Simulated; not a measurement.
# Cr2P2O8H4, r2SCAN: a self-consistent calculation at fixed positions

Program: an electronic-structure code (development build), plane waves with its own PAW datasets. The cell is a known structure type with other elements put in, then strained and with its atoms displaced. It was generated, and needn't be a real material.

## Input

Lengths are in Å, energies in eV and positions fractional. Keys for the starting density, mixing and convergence are left out.

```yaml
crystal:
  lattice:
    - [-0.007672, 4.949243, 3.287776]
    - [0.04361, -4.801316, 3.063956]
    - [4.860833, -0.099826, -3.148445]
  atoms:
    - { symbol: Cr, position: [0.512496, 0.51291, 0.998814] }
    - { symbol: Cr, position: [0.260375, 0.760574, 0.502042] }
    - { symbol: P, position: [0.004468, 0.004453, 0.006427] }
    - { symbol: P, position: [0.74894, 0.248744, 0.502925] }
    - { symbol: O, position: [0.281477, 0.211781, 0.235457] }
    - { symbol: O, position: [0.980284, 0.048603, 0.768657] }
    - { symbol: O, position: [0.805976, 0.232705, 0.268716] }
    - { symbol: O, position: [0.961425, 0.534503, 0.733095] }
    - { symbol: O, position: [0.959268, 0.733793, 0.928911] }
    - { symbol: O, position: [0.790942, 0.023267, 0.06434] }
    - { symbol: O, position: [0.775735, 0.046343, 0.567337] }
    - { symbol: O, position: [0.48016, 0.207793, 0.428853] }
    - { symbol: H, position: [0.27978, 0.356548, 0.374081] }
    - { symbol: H, position: [0.990483, 0.912334, 0.626045] }
    - { symbol: H, position: [0.656013, 0.232462, 0.128615] }
    - { symbol: H, position: [0.109836, 0.530472, 0.877427] }
kpoints:
  mp_grid: { grid: [4, 4, 4], shift: [0.5, 0.5, 0.0] }
magnetization:
  spin_polarized: false
scf:
  occupations: { method: fermi_dirac }
  lower_state_search: "off"
hamiltonian:
  pseudopotentials: { kind: paw }
  xc: r2scan
basis:
  ecutwfc: 500
```

## Result

- Free energy: -12846.6870 eV per cell, -802.9179 eV per atom (its zero depends on the PAW datasets)
- Energy extrapolated to zero smearing: -12846.4756 eV per cell
- Valence electrons: 90
- k-points at the start of the run: 32
- Spin: not polarised

Electrons near each atom are the smooth valence density's integral over a sphere (radii in Å: Cr 1.40, P 1.39, O 0.95, H 0.66). The spheres may overlap, only waves up to 11 Å⁻¹ are summed, and the values aren't ionic charges.

| Atom | Electrons |
|---|---|
| Cr 1 | 12.76 |
| Cr 2 | 12.75 |
| P 3 | 12.65 |
| P 4 | 12.51 |
| O 5 | 6.49 |
| O 6 | 6.45 |
| O 7 | 6.39 |
| O 8 | 6.42 |
| O 9 | 6.40 |
| O 10 | 6.26 |
| O 11 | 6.40 |
| O 12 | 6.35 |
| H 13 | 1.02 |
| H 14 | 0.97 |
| H 15 | 1.00 |
| H 16 | 0.94 |

Long-wave Fourier components of the smooth valence density, as its integral over the cell times exp(-iG·r), in electrons:

| h k l | d, Å | Re | Im |
|---|---|---|---|
| 0 0 1 | 4.878 | -0.03 | 0.29 |
| 1 -1 0 | 4.871 | 0.10 | 0.05 |
| 1 0 0 | 4.755 | 4.54 | 4.36 |
| 1 0 -1 | 4.739 | 4.23 | -4.23 |
| 0 1 0 | 4.624 | 4.50 | -4.13 |
| 0 1 -1 | 4.566 | 4.91 | 4.46 |
| 1 -1 -1 | 3.466 | 27.2 | 0.07 |
| 1 -1 1 | 3.428 | 27.3 | 0.09 |
| 1 1 -1 | 3.173 | 0.30 | -0.61 |
| 2 -1 -1 | 2.825 | -3.10 | -17.4 |
| 2 -1 0 | 2.817 | -17.3 | 2.76 |
| 1 0 1 | 2.795 | -1.60 | 20.5 |
| 1 0 -2 | 2.786 | -20.3 | -1.16 |
| 0 1 1 | 2.778 | -20.5 | -1.10 |

This state isn't known to be the ground state.
